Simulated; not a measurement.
# Ca2Pd6O8, r2SCAN: a self-consistent calculation at fixed positions

Program: an electronic-structure code (development build), plane waves with its own PAW datasets. The cell is strained, with displaced atoms. It was generated, and needn't be a real material.

## Input

Lengths are in Å, energies in eV and positions fractional. Keys for the starting density, mixing and convergence are left out.

```yaml
crystal:
  lattice:
    - [6.065608, 0.13182, -0.091516]
    - [0.13182, 5.750474, -0.007755]
    - [-0.091516, -0.007755, 5.880445]
  atoms:
    - { symbol: Ca, position: [0.007843, 0.004859, 0.001388] }
    - { symbol: Ca, position: [0.505118, 0.487547, 0.506529] }
    - { symbol: Pd, position: [0.259122, 0.999574, 0.492585] }
    - { symbol: Pd, position: [0.506615, 0.747659, 0.007576] }
    - { symbol: Pd, position: [0.74516, 0.987807, 0.49939] }
    - { symbol: Pd, position: [0.494992, 0.241617, 0.000501] }
    - { symbol: Pd, position: [0.004898, 0.485539, 0.747287] }
    - { symbol: Pd, position: [0.994632, 0.496879, 0.247298] }
    - { symbol: O, position: [0.257239, 0.25138, 0.257968] }
    - { symbol: O, position: [0.250256, 0.757588, 0.754921] }
    - { symbol: O, position: [0.743358, 0.753841, 0.249103] }
    - { symbol: O, position: [0.75226, 0.258386, 0.740731] }
    - { symbol: O, position: [0.752486, 0.753768, 0.75521] }
    - { symbol: O, position: [0.759171, 0.252394, 0.252468] }
    - { symbol: O, position: [0.240109, 0.241701, 0.761086] }
    - { symbol: O, position: [0.250989, 0.749364, 0.250792] }
kpoints:
  mp_grid: { grid: [3, 3, 3], shift: [0.5, 0.0, 0.5] }
magnetization:
  spin_polarized: false
scf:
  occupations: { method: fermi_dirac }
  lower_state_search: "off"
hamiltonian:
  pseudopotentials: { kind: paw }
  xc: r2scan
basis:
  ecutwfc: 500
```

## Result

- Free energy: -50106.1359 eV per cell, -3131.6335 eV per atom (its zero depends on the PAW datasets)
- Energy extrapolated to zero smearing: -50106.0902 eV per cell
- Valence electrons: 176
- k-points at the start of the run: 14
- Spin: not polarised

Electrons near each atom are the smooth valence density's integral over a sphere (radii in Å: Ca 1.40, Pd 1.40, O 0.95). The spheres may overlap, only waves up to 11 Å⁻¹ are summed, and the values aren't ionic charges.

| Atom | Electrons |
|---|---|
| Ca 1 | 8.45 |
| Ca 2 | 8.44 |
| Pd 3 | 17.49 |
| Pd 4 | 17.37 |
| Pd 5 | 17.48 |
| Pd 6 | 17.27 |
| Pd 7 | 17.43 |
| Pd 8 | 17.36 |
| O 9 | 5.66 |
| O 10 | 5.62 |
| O 11 | 5.69 |
| O 12 | 5.64 |
| O 13 | 5.64 |
| O 14 | 5.64 |
| O 15 | 5.69 |
| O 16 | 5.64 |

Long-wave Fourier components of the smooth valence density, as its integral over the cell times exp(-iG·r), in electrons:

| h k l | d, Å | Re | Im |
|---|---|---|---|
| 1 0 0 | 6.059 | -1.08 | 0.09 |
| 0 0 1 | 5.878 | 0.07 | -1.33 |
| 0 1 0 | 5.746 | 1.01 | -1.34 |
| 1 0 -1 | 4.285 | -13.2 | -1.95 |
| 1 1 0 | 4.265 | -18.0 | -3.15 |
| 1 0 1 | 4.156 | -12.5 | 0.18 |
| 0 1 -1 | 4.112 | -15.0 | 0.44 |
| 0 1 1 | 4.106 | -11.8 | -0.74 |
| 1 -1 0 | 4.080 | -13.7 | 0.65 |
| 1 1 -1 | 3.490 | 0.44 | -1.09 |
| 1 1 1 | 3.416 | -0.15 | -0.50 |
| 1 -1 -1 | 3.382 | 2.11 | 0.17 |
| 1 -1 1 | 3.321 | 0.24 | 0.78 |
| 2 0 0 | 3.029 | -0.73 | -0.15 |

This state isn't known to be the ground state.
